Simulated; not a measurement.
# Hg2Nd2, PBEsol +U: a self-consistent calculation at fixed positions

Program: an electronic-structure code (development build), plane waves with its own PAW datasets. The cell matches entry 1523853 of the Crystallography Open Database, at 1.011 times its volume per atom.

## Input

Lengths are in Å, energies in eV and positions fractional. Keys for the starting density, mixing and convergence are left out.

```yaml
crystal:
  lattice:
    - [3.79325672, 0.0, 0.0]
    - [0.0, 3.79325672, 0.0]
    - [0.0, 0.0, 7.58651343]
  atoms:
    - { symbol: Hg, position: [0.0, 0.0, 0.0] }
    - { symbol: Hg, position: [0.0, 0.0, 0.5] }
    - { symbol: Nd, position: [0.5, 0.5, 0.25], spin: 3.0 }
    - { symbol: Nd, position: [0.5, 0.5, 0.75], spin: 3.0 }
kpoints:
  mp_grid: { grid: [5, 5, 3], shift: [0.0, 0.0, 0.0] }
magnetization:
  spin_polarized: true
scf:
  occupations: { method: fermi_dirac }
hamiltonian:
  pseudopotentials: { kind: paw }
  xc: pbesol
  hubbard:
    projectors: all-electron-ortho-atomic
    sites: [{ species: Nd, l: f, u: 5.46, j: 0.7 }]
basis:
  ecutwfc: 420
```

## Result

- Free energy: -41809.7491 eV per cell, -10452.4373 eV per atom (its zero depends on the PAW datasets)
- Energy extrapolated to zero smearing: -41809.6917 eV per cell
- Valence electrons: 68
- k-points at the start of the run: 38 (the crystal's symmetry wasn't imposed)
- Spin: collinear
- Total spin moment of the cell: about 7.2 μB

Electrons near each atom are the smooth valence density's integral over a sphere (radii in Å: Hg 1.40, Nd 1.40). The spheres may overlap, only waves up to 11 Å⁻¹ are summed, and the values aren't ionic charges. The spin moments are the program's own, from other spheres that don't overlap.

| Atom | Electrons | Spin moment, μB |
|---|---|---|
| Hg 1 | 18.66 | 0.04 |
| Hg 2 | 18.66 | 0.04 |
| Nd 3 | 11.44 | 3.27 |
| Nd 4 | 11.44 | 3.27 |

Long-wave Fourier components of the smooth valence density, as its integral over the cell times exp(-iG·r), in electrons:

| h k l | d, Å | Re | Im |
|---|---|---|---|
| 0 1 0 | 3.793 | 12.9 | 0.00 |
| 1 0 0 | 3.793 | 12.9 | 0.00 |
| 0 0 2 | 3.793 | 12.9 | 0.00 |
| 1 1 0 | 2.682 | 33.5 | 0.00 |
| 1 -1 0 | 2.682 | 33.5 | 0.00 |
| 0 1 2 | 2.682 | 33.5 | 0.00 |
| 0 1 -2 | 2.682 | 33.5 | 0.00 |
| 1 0 2 | 2.682 | 33.5 | 0.00 |
| 1 0 -2 | 2.682 | 33.5 | 0.00 |
| 1 1 2 | 2.190 | 9.73 | 0.00 |
| 1 1 -2 | 2.190 | 9.73 | 0.00 |
| 1 -1 2 | 2.190 | 9.72 | 0.00 |
| 1 -1 -2 | 2.190 | 9.72 | 0.00 |
| 0 2 0 | 1.897 | 19.6 | 0.00 |

This state isn't known to be the ground state. An open f shell has many self-consistent states, and a run often ends in a higher one.
